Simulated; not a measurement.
# O2Pd2, LDA +U: a self-consistent calculation at fixed positions

Program: an electronic-structure code (development build), plane waves with its own PAW datasets. The cell is a crystal's, with a point defect. It was generated, and needn't be a real material.

## Input

Lengths are in Å, energies in eV and positions fractional. Keys for the starting density, mixing and convergence are left out.

```yaml
crystal:
  lattice:
    - [5.842283, 0.060146, 0.061665]
    - [0.030073, 3.000592, 0.01925]
    - [2.974584, 0.063439, 5.223661]
  atoms:
    - { symbol: O, position: [0.022625, 0.992276, 0.993555] }
    - { symbol: Pd, position: [0.507736, 0.019682, 0.008144] }
    - { symbol: Pd, position: [0.015633, 0.532249, 0.489461] }
    - { symbol: O, position: [0.494525, 0.479249, 0.497524] }
kpoints:
  mp_grid: { grid: [4, 6, 4], shift: [0.0, 0.0, 0.0] }
magnetization:
  spin_polarized: true
scf:
  occupations: { method: fermi_dirac, width: 0.1272 }
hamiltonian:
  pseudopotentials: { kind: paw }
  xc: lda
  hubbard:
    projectors: all-electron-ortho-atomic
    sites: [{ species: Pd, l: d, u: 3.24, j: 0.65 }]
    double_counting: amf
basis:
  ecutwfc: 420
```

## Result

- Free energy: -14785.2199 eV per cell, -3696.3050 eV per atom (its zero depends on the PAW datasets)
- Energy extrapolated to zero smearing: -14785.1225 eV per cell
- Valence electrons: 48
- k-points at the start of the run: 52
- Spin: collinear
- Total spin moment of the cell: about 4.2 μB

Electrons near each atom are the smooth valence density's integral over a sphere (radii in Å: O 0.95, Pd 1.40). The spheres may overlap, only waves up to 11 Å⁻¹ are summed, and the values aren't ionic charges. The spin moments are the program's own, from other spheres that don't overlap.

| Atom | Electrons | Spin moment, μB |
|---|---|---|
| O 1 | 5.09 | 1.38 |
| Pd 2 | 16.64 | 0.76 |
| Pd 3 | 16.65 | 0.75 |
| O 4 | 5.09 | 1.37 |

Long-wave Fourier components of the smooth valence density, as the integral over the cell of the density times exp(-iG·r), in electrons:

| h k l | d, Å | Re | Im |
|---|---|---|---|
| 0 0 1 | 5.192 | 0.01 | -1.66 |
| 1 0 1 | 5.136 | -19.5 | 1.72 |
| 1 0 0 | 5.046 | -0.11 | -1.72 |
| 1 0 2 | 3.005 | 0.13 | 1.60 |
| 0 1 0 | 3.000 | 0.18 | 0.55 |
| 1 0 -1 | 2.951 | -14.3 | 1.16 |
| 2 0 1 | 2.920 | -0.14 | -1.54 |
| 1 1 1 | 2.618 | 0.02 | -1.01 |
| 0 1 1 | 2.612 | 27.7 | -2.25 |
| 0 0 2 | 2.596 | 27.8 | 0.73 |
| 1 1 0 | 2.592 | -12.1 | 5.01 |
| 0 1 -1 | 2.583 | 27.3 | -2.94 |
| 2 0 2 | 2.568 | 27.6 | -3.07 |
| 1 -1 0 | 2.566 | -12.5 | -2.86 |

This state isn't known to be the ground state.
